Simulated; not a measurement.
# Pb4Pd4O8, a composed functional: a self-consistent calculation at fixed positions

Program: an electronic-structure code (development build), plane waves with its own PAW datasets. The cell is a slab in vacuum. It was generated, and needn't be a real material.

## Input

Lengths are in Å, energies in eV and positions fractional. Keys for the starting density, mixing and convergence are left out.

```yaml
crystal:
  lattice:
    - [4.817043, 0.0, 0.0]
    - [2.424452, 5.624881, 0.0]
    - [0.0, 0.0, 26.33652203]
  atoms:
    - { symbol: Pb, position: [0.753502, 0.825488, 0.32274573] }
    - { symbol: Pb, position: [0.026911, 0.291203, 0.51101139] }
    - { symbol: Pb, position: [0.285878, 0.546649, 0.41906858] }
    - { symbol: Pb, position: [0.647223, 0.040423, 0.59604401] }
    - { symbol: Pd, position: [0.052239, 0.175715, 0.35894623] }
    - { symbol: Pd, position: [0.324368, 0.64355, 0.57096496] }
    - { symbol: Pd, position: [0.641054, 0.907725, 0.46341279] }
    - { symbol: Pd, position: [0.958633, 0.413396, 0.66293712] }
    - { symbol: O, position: [0.690874, 0.404797, 0.33098923] }
    - { symbol: O, position: [0.915642, 0.958158, 0.52919786] }
    - { symbol: O, position: [0.599174, 0.61348, 0.49521196] }
    - { symbol: O, position: [0.790369, 0.109642, 0.67725427] }
    - { symbol: O, position: [0.448641, 0.846899, 0.39626138] }
    - { symbol: O, position: [0.732563, 0.386348, 0.58686565] }
    - { symbol: O, position: [0.752508, 0.212313, 0.4251371] }
    - { symbol: O, position: [0.028017, 0.690239, 0.6154662] }
kpoints:
  mp_grid: { grid: [4, 3, 1], shift: [0.5, 0.0, 0.0] }
magnetization:
  spin_polarized: false
scf:
  occupations: { method: cold, width: 0.0851 }
  lower_state_search: "off"
hamiltonian:
  pseudopotentials: { kind: paw }
  xc:
    exchange: { pbe: { weight: 1.0, kappa: 1.236, mu: 0.1461 } }
    correlation: lyp
efield:
  axis: 3
  dipole_correction: true
  amplitude: -0.03
basis:
  ecutwfc: 420
```

## Result

- Free energy: -79224.8513 eV per cell, -4951.5532 eV per atom (its zero depends on the PAW datasets)
- Energy extrapolated to zero smearing: -79224.8520 eV per cell
- Valence electrons: 176
- k-points at the start of the run: 6
- Spin: not polarised

Electrons near each atom are the smooth valence density's integral over a sphere (radii in Å: Pb 1.40, Pd 1.40, O 0.95). The spheres may overlap, only waves up to 11 Å⁻¹ are summed, and the values aren't ionic charges.

| Atom | Electrons |
|---|---|
| Pb 1 | 11.77 |
| Pb 2 | 11.92 |
| Pb 3 | 11.84 |
| Pb 4 | 12.06 |
| Pd 5 | 17.22 |
| Pd 6 | 17.54 |
| Pd 7 | 17.13 |
| Pd 8 | 16.78 |
| O 9 | 5.48 |
| O 10 | 5.57 |
| O 11 | 5.54 |
| O 12 | 5.33 |
| O 13 | 5.53 |
| O 14 | 5.55 |
| O 15 | 5.45 |
| O 16 | 5.65 |

Long-wave Fourier components of the smooth valence density, as the integral over the cell of the density times exp(-iG·r), in electrons:

| h k l | d, Å | Re | Im |
|---|---|---|---|
| 0 0 1 | 26.337 | -135 | -3.47 |
| 0 0 2 | 13.168 | 45.2 | 1.41 |
| 0 0 3 | 8.779 | 23.2 | 4.75 |
| 0 0 4 | 6.584 | -33.2 | -8.47 |
| 0 1 0 | 5.625 | -1.31 | -2.80 |
| 0 1 1 | 5.501 | 4.70 | -16.0 |
| 0 1 -1 | 5.501 | -4.37 | 12.2 |
| 0 0 5 | 5.267 | 5.70 | 5.71 |
| 0 1 2 | 5.173 | 2.27 | 28.7 |
| 0 1 -2 | 5.173 | 2.95 | -5.72 |
| 0 1 3 | 4.736 | -13.7 | -24.7 |
| 0 1 -3 | 4.736 | 3.26 | -7.71 |
| 1 1 0 | 4.433 | 0.65 | -7.43 |
| 1 0 0 | 4.424 | 13.1 | 27.6 |

This state isn't known to be the ground state.
